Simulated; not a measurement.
# Bi4Mn4O12, PBE +U: a self-consistent calculation at fixed positions

Program: an electronic-structure code (development build), plane waves with its own PAW datasets. The cell is a known structure type with other elements put in, at an estimated volume. It was generated, and needn't be a real material.

## Input

Lengths are in Å, energies in eV and positions fractional. Keys for the starting density, mixing and convergence are left out.

```yaml
crystal:
  lattice:
    - [2.80776538, 4.86320696, 0.0]
    - [-5.61553276, 6.48427561, 4.66060977]
    - [2.80776538, 1.62106865, 4.66060977]
  atoms:
    - { symbol: Bi, position: [0.0, 0.0, 0.0] }
    - { symbol: Bi, position: [0.5, 0.5, 0.5] }
    - { symbol: Bi, position: [0.25, 0.25, 0.25] }
    - { symbol: Bi, position: [0.75, 0.75, 0.75] }
    - { symbol: Mn, position: [0.167705, 0.610765, 0.053825] }
    - { symbol: Mn, position: [0.667705, 0.110765, 0.553825] }
    - { symbol: Mn, position: [0.417705, 0.860765, 0.303825] }
    - { symbol: Mn, position: [0.917705, 0.360765, 0.803825] }
    - { symbol: O, position: [0.302915, 0.761095, 0.098475] }
    - { symbol: O, position: [0.802915, 0.261095, 0.598475] }
    - { symbol: O, position: [0.277115, 0.200695, 0.658875] }
    - { symbol: O, position: [0.777115, 0.700695, 0.158875] }
    - { symbol: O, position: [0.130615, 0.467995, 0.391575] }
    - { symbol: O, position: [0.630615, 0.967995, 0.891575] }
    - { symbol: O, position: [0.087515, 0.011095, 0.348475] }
    - { symbol: O, position: [0.587515, 0.511095, 0.848475] }
    - { symbol: O, position: [0.113315, 0.450695, 0.908875] }
    - { symbol: O, position: [0.613315, 0.950695, 0.408875] }
    - { symbol: O, position: [0.259815, 0.717995, 0.641575] }
    - { symbol: O, position: [0.759815, 0.217995, 0.141575] }
kpoints:
  mp_grid: { grid: [4, 2, 4], shift: [0.5, 0.5, 0.0] }
magnetization:
  spin_polarized: true
scf:
  occupations: { method: methfessel_paxton, width: 0.0119 }
hamiltonian:
  pseudopotentials: { kind: paw }
  xc: pbe
  hubbard:
    projectors: all-electron-ortho-atomic
    sites: [{ species: Mn, l: d, u_eff: 1.36 }]
basis:
  ecutwfc: 420
```

## Result

- Free energy: -71986.4819 eV per cell, -3599.3241 eV per atom (its zero depends on the PAW datasets)
- Energy extrapolated to zero smearing: -71986.4818 eV per cell
- Valence electrons: 192
- k-points at the start of the run: 16
- Spin: collinear
- Total spin moment of the cell: about 16.0 μB

Electrons near each atom are the smooth valence density's integral over a sphere (radii in Å: Bi 1.40, Mn 1.40, O 0.95). The spheres may overlap, only waves up to 11 Å⁻¹ are summed, and the values aren't ionic charges. The spin moments are the program's own, from other spheres that don't overlap.

| Atom | Electrons | Spin moment, μB |
|---|---|---|
| Bi 1 | 12.62 | 0.01 |
| Bi 2 | 12.62 | 0.01 |
| Bi 3 | 12.62 | 0.01 |
| Bi 4 | 12.62 | 0.01 |
| Mn 5 | 14.81 | 3.37 |
| Mn 6 | 14.81 | 3.37 |
| Mn 7 | 14.81 | 3.37 |
| Mn 8 | 14.81 | 3.37 |
| O 9 | 5.66 | 0.01 |
| O 10 | 5.66 | 0.01 |
| O 11 | 5.66 | 0.01 |
| O 12 | 5.66 | 0.01 |
| O 13 | 5.66 | 0.01 |
| O 14 | 5.66 | 0.01 |
| O 15 | 5.66 | 0.01 |
| O 16 | 5.66 | 0.01 |
| O 17 | 5.66 | 0.01 |
| O 18 | 5.66 | 0.01 |
| O 19 | 5.66 | 0.01 |
| O 20 | 5.66 | 0.01 |

Long-wave Fourier components of the smooth valence density, as the integral over the cell of the density times exp(-iG·r), in electrons:

| h k l | d, Å | Re | Im |
|---|---|---|---|
| 1 2 1 | 3.992 | -16.7 | -29.8 |
| 1 -1 0 | 3.992 | -16.6 | 29.8 |
| 0 1 -1 | 3.992 | -16.7 | 29.8 |
| 1 0 -1 | 2.838 | 50.4 | -13.9 |
| 1 1 2 | 2.838 | 50.4 | 13.9 |
| 0 3 1 | 2.838 | 50.4 | 13.9 |
| 2 1 1 | 2.808 | 49.4 | 0.00 |
| 1 3 0 | 2.808 | 49.5 | 0.00 |
| 1 -2 1 | 2.808 | 49.5 | 0.00 |
| 2 2 2 | 2.405 | 16.6 | -13.5 |
| 2 0 0 | 2.405 | -16.6 | -13.5 |
| 1 4 1 | 2.405 | -16.6 | 13.5 |
| 1 -3 0 | 2.405 | 16.6 | 13.5 |
| 1 2 -1 | 2.405 | 16.6 | 13.5 |

This state isn't known to be the ground state.
